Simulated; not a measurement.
# Tl3S4, r2SCAN: a self-consistent calculation at fixed positions

Program: an electronic-structure code (development build), plane waves with its own PAW datasets. The cell is a crystal's, with a point defect. It was generated, and needn't be a real material.

## Input

Lengths are in Å, energies in eV and positions fractional. Keys for the starting density, mixing and convergence are left out.

```yaml
crystal:
  lattice:
    - [-3.89645, 3.936384, 3.354947]
    - [3.896222, -3.900333, 3.313409]
    - [3.855485, 3.859369, -3.313669]
  atoms:
    - { symbol: Tl, position: [0.722269, 0.253786, 0.473259] }
    - { symbol: Tl, position: [0.255396, 0.747597, 0.482332] }
    - { symbol: Tl, position: [0.753229, 0.740938, 0.991723] }
    - { symbol: S, position: [0.66773, 0.14704, 0.839014] }
    - { symbol: S, position: [0.165769, 0.30571, 0.493253] }
    - { symbol: S, position: [0.319428, 0.824876, 0.132299] }
    - { symbol: S, position: [0.825848, 0.670577, 0.496082] }
kpoints:
  mp_grid: { grid: [4, 4, 4], shift: [0.0, 0.0, 0.5] }
magnetization:
  spin_polarized: false
scf:
  occupations: { method: fermi_dirac, width: 0.1104 }
  lower_state_search: "off"
hamiltonian:
  pseudopotentials: { kind: paw }
  xc: r2scan
basis:
  ecutwfc: 500
```

## Result

- Free energy: -37999.3780 eV per cell, -5428.4826 eV per atom (its zero depends on the PAW datasets)
- Energy extrapolated to zero smearing: -37999.2807 eV per cell
- Valence electrons: 63
- k-points at the start of the run: 32
- Spin: not polarised

Electrons near each atom are the smooth valence density's integral over a sphere (radii in Å: Tl 1.40, S 1.32). The spheres may overlap, only waves up to 11 Å⁻¹ are summed, and the values aren't ionic charges.

| Atom | Electrons |
|---|---|
| Tl 1 | 11.35 |
| Tl 2 | 11.32 |
| Tl 3 | 11.08 |
| S 4 | 5.19 |
| S 5 | 5.12 |
| S 6 | 5.23 |
| S 7 | 5.24 |

Long-wave Fourier components of the smooth valence density, as its integral over the cell times exp(-iG·r), in electrons:

| h k l | d, Å | Re | Im |
|---|---|---|---|
| 1 -1 0 | 5.526 | -13.9 | -2.14 |
| 0 0 1 | 5.468 | -13.9 | -2.12 |
| 1 0 0 | 5.094 | -1.67 | 9.79 |
| 0 1 0 | 5.055 | 0.10 | 10.1 |
| 1 0 -1 | 5.055 | 1.83 | 9.68 |
| 0 1 -1 | 5.040 | 1.48 | 9.98 |
| 1 -1 1 | 3.897 | 16.1 | 3.22 |
| 1 -1 -1 | 3.876 | 17.3 | -1.33 |
| 1 1 -1 | 3.334 | -10.5 | 1.89 |
| 2 -1 0 | 3.109 | 11.5 | 7.46 |
| 2 -1 -1 | 3.095 | -9.95 | 7.62 |
| 1 0 1 | 3.088 | -6.49 | 6.64 |
| 1 -2 1 | 3.085 | 3.97 | -8.18 |
| 1 -2 0 | 3.083 | -7.54 | -5.77 |

This state isn't known to be the ground state.
